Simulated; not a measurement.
# Rb3Cl6Sc, PBE: a self-consistent calculation at fixed positions

Program: an electronic-structure code (development build), plane waves with its own PAW datasets. The cell is strained, with displaced atoms. It was generated, and needn't be a real material.

## Input

Lengths are in Å, energies in eV and positions fractional. Keys for the starting density, mixing and convergence are left out.

```yaml
crystal:
  lattice:
    - [0.145987, 5.17943, 5.250674]
    - [5.388926, 0.072478, 5.324183]
    - [5.46264, 5.326653, -0.001236]
  atoms:
    - { symbol: Rb, position: [0.237816, 0.294955, 0.215107] }
    - { symbol: Rb, position: [0.72229, 0.76942, 0.772503] }
    - { symbol: Rb, position: [0.490486, 0.530038, 0.489383] }
    - { symbol: Cl, position: [0.217983, 0.777882, 0.759884] }
    - { symbol: Cl, position: [0.766343, 0.231231, 0.751898] }
    - { symbol: Cl, position: [0.789701, 0.24541, 0.199541] }
    - { symbol: Cl, position: [0.237871, 0.746573, 0.255692] }
    - { symbol: Cl, position: [0.738735, 0.77644, 0.239129] }
    - { symbol: Cl, position: [0.236636, 0.247259, 0.761389] }
    - { symbol: Sc, position: [0.029649, 0.98305, 0.025091] }
kpoints:
  mp_grid: { grid: [3, 3, 3], shift: [0.0, 0.5, 0.0] }
magnetization:
  spin_polarized: false
scf:
  occupations: { method: fermi_dirac }
  lower_state_search: "off"
hamiltonian:
  pseudopotentials: { kind: paw }
  xc: pbe
total_charge: -1
basis:
  ecutwfc: 420
```

## Result

- Free energy: -18426.5908 eV per cell, -1842.6591 eV per atom (its zero depends on the PAW datasets)
- Energy extrapolated to zero smearing: -18426.4824 eV per cell
- Valence electrons: 81
- k-points at the start of the run: 14
- Spin: not polarised

Electrons near each atom are the smooth valence density's integral over a sphere (radii in Å: Rb 1.40, Cl 1.28, Sc 1.40). The spheres may overlap, only waves up to 11 Å⁻¹ are summed, and the values aren't ionic charges.

| Atom | Electrons |
|---|---|
| Rb 1 | 7.44 |
| Rb 2 | 7.44 |
| Rb 3 | 7.72 |
| Cl 4 | 6.29 |
| Cl 5 | 6.26 |
| Cl 6 | 6.31 |
| Cl 7 | 6.39 |
| Cl 8 | 6.30 |
| Cl 9 | 6.29 |
| Sc 10 | 9.85 |

Long-wave Fourier components of the smooth valence density, as its integral over the cell times exp(-iG·r), in electrons:

| h k l | d, Å | Re | Im |
|---|---|---|---|
| 0 0 1 | 6.188 | 7.50 | -1.43 |
| 1 1 1 | 6.184 | 2.57 | -1.57 |
| 0 1 0 | 6.073 | 3.93 | 2.36 |
| 1 0 0 | 5.961 | 5.06 | -2.21 |
| 0 1 1 | 5.349 | 14.5 | -0.05 |
| 1 1 0 | 5.287 | 13.8 | -1.05 |
| 1 0 1 | 5.213 | 13.4 | -1.83 |
| 1 1 2 | 3.814 | 13.8 | -4.42 |
| 1 2 1 | 3.787 | 13.8 | -2.85 |
| 0 1 -1 | 3.740 | 12.9 | -3.81 |
| 1 0 -1 | 3.734 | 14.6 | 1.28 |
| 2 1 1 | 3.685 | 13.2 | -3.03 |
| 1 -1 0 | 3.658 | 13.2 | 4.14 |
| 1 2 2 | 3.261 | 0.68 | -1.67 |

This state isn't known to be the ground state.
